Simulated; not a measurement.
# Pd4Sm4Pb2, r2SCAN: a self-consistent calculation at fixed positions

Program: an electronic-structure code (development build), plane waves with its own PAW datasets. The cell is disordered. It was generated, and needn't be a real material.

## Input

Lengths are in Å, energies in eV and positions fractional. Keys for the starting density, mixing and convergence are left out.

```yaml
crystal:
  lattice:
    - [6.668972, 0.509603, -0.002859]
    - [0.41908, 5.946896, 0.497536]
    - [0.758921, 0.457305, 6.019087]
  atoms:
    - { symbol: Pd, position: [0.436932, 0.515395, 0.634277] }
    - { symbol: Pd, position: [0.545493, 0.738581, 0.244215] }
    - { symbol: Pd, position: [0.780333, 0.662851, 0.557422] }
    - { symbol: Pd, position: [0.843839, 0.96943, 0.23105] }
    - { symbol: Sm, position: [0.454815, 0.037214, 0.594903] }
    - { symbol: Sm, position: [0.473608, 0.225915, 0.063591] }
    - { symbol: Sm, position: [0.939572, 0.354014, 0.917744] }
    - { symbol: Sm, position: [0.202914, 0.736225, 0.998157] }
    - { symbol: Pb, position: [0.01849, 0.304666, 0.435586] }
    - { symbol: Pb, position: [0.139145, 0.795448, 0.475426] }
kpoints:
  mp_grid: { grid: [3, 3, 3], shift: [0.0, 0.5, 0.5] }
magnetization:
  spin_polarized: false
scf:
  occupations: { method: fermi_dirac, width: 0.0426 }
  lower_state_search: standard
hamiltonian:
  pseudopotentials: { kind: paw }
  xc: r2scan
basis:
  ecutwfc: 500
```

## Result

- Free energy: -84798.0277 eV per cell, -8479.8028 eV per atom (its zero depends on the PAW datasets)
- Energy extrapolated to zero smearing: -84797.9767 eV per cell
- Valence electrons: 164
- k-points at the start of the run: 14
- Spin: not polarised

Electrons near each atom are the smooth valence density's integral over a sphere (radii in Å: Pd 1.40, Sm 1.40, Pb 1.40). The spheres may overlap, only waves up to 11 Å⁻¹ are summed, and the values aren't ionic charges.

| Atom | Electrons |
|---|---|
| Pd 1 | 17.53 |
| Pd 2 | 17.46 |
| Pd 3 | 17.64 |
| Pd 4 | 17.57 |
| Sm 5 | 13.86 |
| Sm 6 | 13.83 |
| Sm 7 | 13.82 |
| Sm 8 | 13.87 |
| Pb 9 | 12.23 |
| Pb 10 | 12.43 |

Long-wave Fourier components of the smooth valence density, as its integral over the cell times exp(-iG·r), in electrons:

| h k l | d, Å | Re | Im |
|---|---|---|---|
| 1 0 0 | 6.578 | -8.82 | 3.17 |
| 0 0 1 | 5.965 | -19.4 | -11.7 |
| 0 1 0 | 5.852 | -4.65 | 20.9 |
| 1 0 1 | 4.678 | 15.4 | -10.5 |
| 1 1 0 | 4.677 | 0.04 | -3.25 |
| 0 1 1 | 4.530 | 15.1 | -41.5 |
| 1 0 -1 | 4.198 | -10.2 | -1.06 |
| 1 -1 0 | 4.120 | 0.44 | 8.86 |
| 1 1 1 | 4.092 | 17.2 | 9.24 |
| 0 1 -1 | 3.896 | -6.41 | 6.35 |
| 1 -1 -1 | 3.451 | -36.8 | 11.5 |
| 1 1 -1 | 3.373 | 7.31 | 13.1 |
| 1 -1 1 | 3.332 | 0.05 | -6.37 |
| 2 0 0 | 3.289 | 25.2 | 17.9 |

This state isn't known to be the ground state.
